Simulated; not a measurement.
# CsSnF6, PBE: a self-consistent calculation at fixed positions

Program: an electronic-structure code (development build), plane waves with its own PAW datasets. The cell is a known structure type with other elements put in, at an estimated volume. It was generated, and needn't be a real material.

## Input

Lengths are in Å, energies in eV and positions fractional. Keys for the starting density, mixing and convergence are left out.

```yaml
crystal:
  lattice:
    - [3.991883, 2.304716, 2.781459]
    - [-3.991883, 2.304716, 2.781459]
    - [0.0, -4.609432, 2.781459]
  atoms:
    - { symbol: Cs, position: [0.5, 0.5, 0.5] }
    - { symbol: Sn, position: [0.0, 0.0, 0.0] }
    - { symbol: F, position: [0.1993, 0.2839, 0.9179] }
    - { symbol: F, position: [0.9179, 0.1993, 0.2839] }
    - { symbol: F, position: [0.2839, 0.9179, 0.1993] }
    - { symbol: F, position: [0.8007, 0.7161, 0.0821] }
    - { symbol: F, position: [0.0821, 0.8007, 0.7161] }
    - { symbol: F, position: [0.7161, 0.0821, 0.8007] }
kpoints:
  mp_grid: { grid: [4, 4, 4], shift: [0.5, 0.5, 0.5] }
magnetization:
  spin_polarized: false
scf:
  occupations: { method: fermi_dirac }
  lower_state_search: "off"
hamiltonian:
  pseudopotentials: { kind: paw }
  xc: pbe
basis:
  ecutwfc: 420
```

## Result

- Free energy: -16545.8069 eV per cell, -2068.2259 eV per atom (its zero depends on the PAW datasets)
- Energy extrapolated to zero smearing: -16545.6626 eV per cell
- Valence electrons: 65
- k-points at the start of the run: 12
- Spin: not polarised

Electrons near each atom are the smooth valence density's integral over a sphere (radii in Å: Cs 1.40, Sn 1.40, F 0.96). The spheres may overlap, only waves up to 11 Å⁻¹ are summed, and the values aren't ionic charges.

| Atom | Electrons |
|---|---|
| Cs 1 | 6.68 |
| Sn 2 | 13.69 |
| F 3 | 6.69 |
| F 4 | 6.69 |
| F 5 | 6.69 |
| F 6 | 6.69 |
| F 7 | 6.69 |
| F 8 | 6.69 |

Long-wave Fourier components of the smooth valence density, as its integral over the cell times exp(-iG·r), in electrons:

| h k l | d, Å | Re | Im |
|---|---|---|---|
| 1 0 0 | 5.324 | 17.7 | 0.00 |
| 0 0 1 | 5.324 | 17.7 | 0.00 |
| 0 1 0 | 5.324 | 17.7 | 0.00 |
| 1 0 -1 | 3.992 | 14.3 | 0.00 |
| 1 -1 0 | 3.992 | 14.3 | 0.00 |
| 0 1 -1 | 3.992 | 14.3 | 0.00 |
| 1 0 1 | 3.572 | 13.6 | 0.00 |
| 0 1 1 | 3.572 | 13.6 | 0.00 |
| 1 1 0 | 3.572 | 13.6 | 0.00 |
| 1 1 -1 | 3.194 | 11.6 | 0.00 |
| 1 -1 1 | 3.194 | 11.6 | 0.00 |
| 1 -1 -1 | 3.194 | 11.6 | 0.00 |
| 1 1 1 | 2.781 | -20.5 | 0.00 |
| 2 0 0 | 2.662 | -2.66 | 0.00 |

This state isn't known to be the ground state.
